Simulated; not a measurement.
# Cu2Ag2S2, B3LYP: a self-consistent calculation at fixed positions

Program: an electronic-structure code (development build), plane waves with its own PAW datasets. The cell is strained, with displaced atoms. It was generated, and needn't be a real material.

## Input

Lengths are in Å, energies in eV and positions fractional. Keys for the starting density, mixing and convergence are left out.

```yaml
crystal:
  lattice:
    - [2.122365, 3.239951, -0.110269]
    - [2.109737, -3.232205, 0.004309]
    - [0.207978, 0.137955, -8.216309]
  atoms:
    - { symbol: Cu, position: [0.437651, 0.560243, 0.747669], spin: 1.0 }
    - { symbol: Cu, position: [0.58604, 0.426515, 0.257558], spin: 1.0 }
    - { symbol: Ag, position: [0.981303, 0.995357, 0.505513], spin: 0.0 }
    - { symbol: Ag, position: [0.999246, 0.009264, 0.992461], spin: 0.0 }
    - { symbol: S, position: [0.760552, 0.212883, 0.738579], spin: 0.0 }
    - { symbol: S, position: [0.226932, 0.788222, 0.259338], spin: 0.0 }
kpoints:
  mp_grid: { grid: [3, 3, 1], shift: [0, 0, 0] }
magnetization:
  spin_polarized: true
scf:
  occupations: { method: fermi_dirac }
hamiltonian:
  pseudopotentials: { kind: paw }
  xc: b3lyp
basis:
  ecutwfc: 420
```

## Result

The hybrid ran on the mesh above. Its free energy and density were then corrected to a 5×5×3 mesh, by adding the change that a BLYP run showed between the two meshes.

- Free energy: -30286.8654 eV per cell, -5047.8109 eV per atom (its zero depends on the PAW datasets)
- Valence electrons: 88
- k-points at the start of the run: 5
- Spin: collinear, with every site's spin moment under 0.01 μB

Electrons near each atom are the smooth valence density's integral over a sphere (radii in Å: Cu 1.40, Ag 1.40, S 1.32). The spheres may overlap, only waves up to 11 Å⁻¹ are summed, and the values aren't ionic charges.

| Atom | Electrons |
|---|---|
| Cu 1 | 18.73 |
| Cu 2 | 18.64 |
| Ag 3 | 18.11 |
| Ag 4 | 17.93 |
| S 5 | 5.57 |
| S 6 | 5.46 |

Long-wave Fourier components of the smooth valence density, as the integral over the cell of the density times exp(-iG·r), in electrons:

| h k l | d, Å | Re | Im |
|---|---|---|---|
| 0 0 1 | 8.205 | -1.85 | 1.47 |
| 0 0 2 | 4.102 | -10.3 | 1.35 |
| 1 0 0 | 3.543 | 0.91 | 3.82 |
| 0 1 0 | 3.535 | 1.16 | -1.60 |
| 1 0 1 | 3.328 | 8.33 | -2.02 |
| 0 1 1 | 3.274 | -5.70 | -0.34 |
| 1 -1 0 | 3.235 | 39.9 | -0.43 |
| 0 1 -1 | 3.220 | 7.26 | -1.43 |
| 1 0 -1 | 3.183 | -6.75 | -1.64 |
| 1 -1 1 | 3.045 | -24.7 | 3.75 |
| 1 -1 -1 | 2.975 | 24.0 | -3.48 |
| 1 0 2 | 2.766 | 48.1 | -0.85 |
| 0 0 3 | 2.735 | 3.39 | 2.80 |
| 0 1 2 | 2.709 | 48.0 | 0.18 |

This state isn't known to be the ground state.
